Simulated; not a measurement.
# Ni2Si6Y2, a composed functional: a self-consistent calculation at fixed positions

Program: an electronic-structure code (development build), plane waves with its own PAW datasets. The cell is strained, with displaced atoms. It was generated, and needn't be a real material.

## Input

Lengths are in Å, energies in eV and positions fractional. Keys for the starting density, mixing and convergence are left out.

```yaml
crystal:
  lattice:
    - [-4.157119, 0.039216, 0.030407]
    - [0.0386, -3.918222, 0.015289]
    - [-0.09876, 1.918519, 10.237731]
  atoms:
    - { symbol: Ni, position: [0.516949, 0.613565, 0.217567] }
    - { symbol: Si, position: [0.978117, 0.531636, 0.137207] }
    - { symbol: "Y", position: [0.950369, 0.178402, 0.31419] }
    - { symbol: Si, position: [0.532835, 0.042087, 0.096222] }
    - { symbol: Si, position: [0.589483, 0.253188, 0.545949] }
    - { symbol: Ni, position: [0.479569, 0.456131, 0.76902] }
    - { symbol: Si, position: [0.495399, 0.682894, 0.461939] }
    - { symbol: "Y", position: [0.991238, 0.787852, 0.645255] }
    - { symbol: Si, position: [0.066261, 0.438011, 0.886799] }
    - { symbol: Si, position: [0.540031, 0.974677, 0.869263] }
kpoints:
  mp_grid: { grid: [4, 5, 2], shift: [0.5, 0.5, 0.0] }
magnetization:
  spin_polarized: false
scf:
  occupations: { method: fermi_dirac }
  lower_state_search: "off"
hamiltonian:
  pseudopotentials: { kind: paw }
  xc: { exchange: { b88: 0.43, rpbe: 0.57 }, correlation: pbesol }
basis:
  ecutwfc: 420
```

## Result

- Free energy: -23282.6221 eV per cell, -2328.2622 eV per atom (its zero depends on the PAW datasets)
- Energy extrapolated to zero smearing: -23282.5645 eV per cell
- Valence electrons: 82
- k-points at the start of the run: 20
- Spin: not polarised

Electrons near each atom are the smooth valence density's integral over a sphere (radii in Å: Ni 1.38, Si 1.40, Y 1.40). The spheres may overlap, only waves up to 11 Å⁻¹ are summed, and the values aren't ionic charges.

| Atom | Electrons |
|---|---|
| Ni 1 | 18.26 |
| Si 2 | 3.78 |
| Y 3 | 9.11 |
| Si 4 | 3.49 |
| Si 5 | 3.94 |
| Ni 6 | 18.31 |
| Si 7 | 3.87 |
| Y 8 | 9.06 |
| Si 9 | 3.42 |
| Si 10 | 3.67 |

Long-wave Fourier components of the smooth valence density, as its integral over the cell times exp(-iG·r), in electrons:

| h k l | d, Å | Re | Im |
|---|---|---|---|
| 0 0 1 | 10.244 | -1.06 | -0.70 |
| 0 0 2 | 5.122 | -33.2 | -4.71 |
| 1 0 0 | 4.156 | -20.6 | 3.81 |
| 1 0 1 | 3.872 | -2.92 | -3.06 |
| 0 1 0 | 3.854 | -22.3 | 5.59 |
| 0 1 -1 | 3.842 | -9.22 | 3.44 |
| 1 0 -1 | 3.831 | -13.7 | -0.28 |
| 0 0 3 | 3.415 | -7.87 | 3.02 |
| 0 1 1 | 3.410 | -0.49 | -4.09 |
| 0 1 -2 | 3.386 | 8.17 | -4.39 |
| 1 0 2 | 3.252 | 19.9 | 0.04 |
| 1 0 -2 | 3.204 | 17.7 | -0.81 |
| 1 -1 1 | 2.853 | 17.5 | 5.56 |
| 1 -1 0 | 2.849 | 22.8 | 6.64 |

This state isn't known to be the ground state.
